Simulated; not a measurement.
# LiY, BLYP: a self-consistent calculation at fixed positions

Program: an electronic-structure code (development build), plane waves with its own PAW datasets. The cell is a known structure type with other elements put in, then strained and with its atoms displaced. It was generated, and needn't be a real material.

## Input

Lengths are in Å, energies in eV and positions fractional. Keys for the starting density, mixing and convergence are left out.

```yaml
crystal:
  lattice:
    - [0.000401, 2.790665, 2.725514]
    - [2.723704, 0.052744, 2.673171]
    - [2.76004, 2.774658, 0.016408]
  atoms:
    - { symbol: Li, position: [0.987777, 0.991835, 0.051317] }
    - { symbol: "Y", position: [0.598161, 0.479756, 0.490348] }
kpoints:
  mp_grid: { grid: [6, 6, 6], shift: [0.0, 0.0, 0.5] }
magnetization:
  spin_polarized: false
scf:
  occupations: { method: fermi_dirac }
  lower_state_search: "off"
hamiltonian:
  pseudopotentials: { kind: paw }
  xc: blyp
basis:
  ecutwfc: 420
```

## Result

- Free energy: -4064.4533 eV per cell, -2032.2267 eV per atom (its zero depends on the PAW datasets)
- Energy extrapolated to zero smearing: -4064.3938 eV per cell
- Valence electrons: 14
- k-points at the start of the run: 108
- Spin: not polarised

Electrons near each atom are the smooth valence density's integral over a sphere (radii in Å: Li 1.40, Y 1.40). The spheres may overlap, only waves up to 11 Å⁻¹ are summed, and the values aren't ionic charges.

| Atom | Electrons |
|---|---|
| Li 1 | 3.07 |
| Y 2 | 8.97 |

Long-wave Fourier components of the smooth valence density, as its integral over the cell times exp(-iG·r), in electrons:

| h k l | d, Å | Re | Im |
|---|---|---|---|
| 1 0 0 | 3.178 | -2.68 | 3.35 |
| 1 1 1 | 3.178 | -3.21 | 1.94 |
| 0 0 1 | 3.152 | -3.73 | -0.91 |
| 0 1 0 | 3.097 | -3.53 | -0.59 |
| 1 0 1 | 2.755 | 5.60 | -2.86 |
| 0 1 1 | 2.741 | 6.18 | 0.41 |
| 1 1 0 | 2.690 | 5.65 | -1.91 |
| 1 1 2 | 1.957 | 3.87 | -1.72 |
| 2 1 1 | 1.950 | 2.82 | -2.60 |
| 1 0 -1 | 1.933 | 3.45 | -1.18 |
| 1 -1 0 | 1.930 | 3.43 | -1.82 |
| 1 2 1 | 1.907 | 3.95 | -1.00 |
| 0 1 -1 | 1.901 | 3.96 | 0.69 |
| 2 1 2 | 1.673 | 0.19 | 0.97 |

This state isn't known to be the ground state.
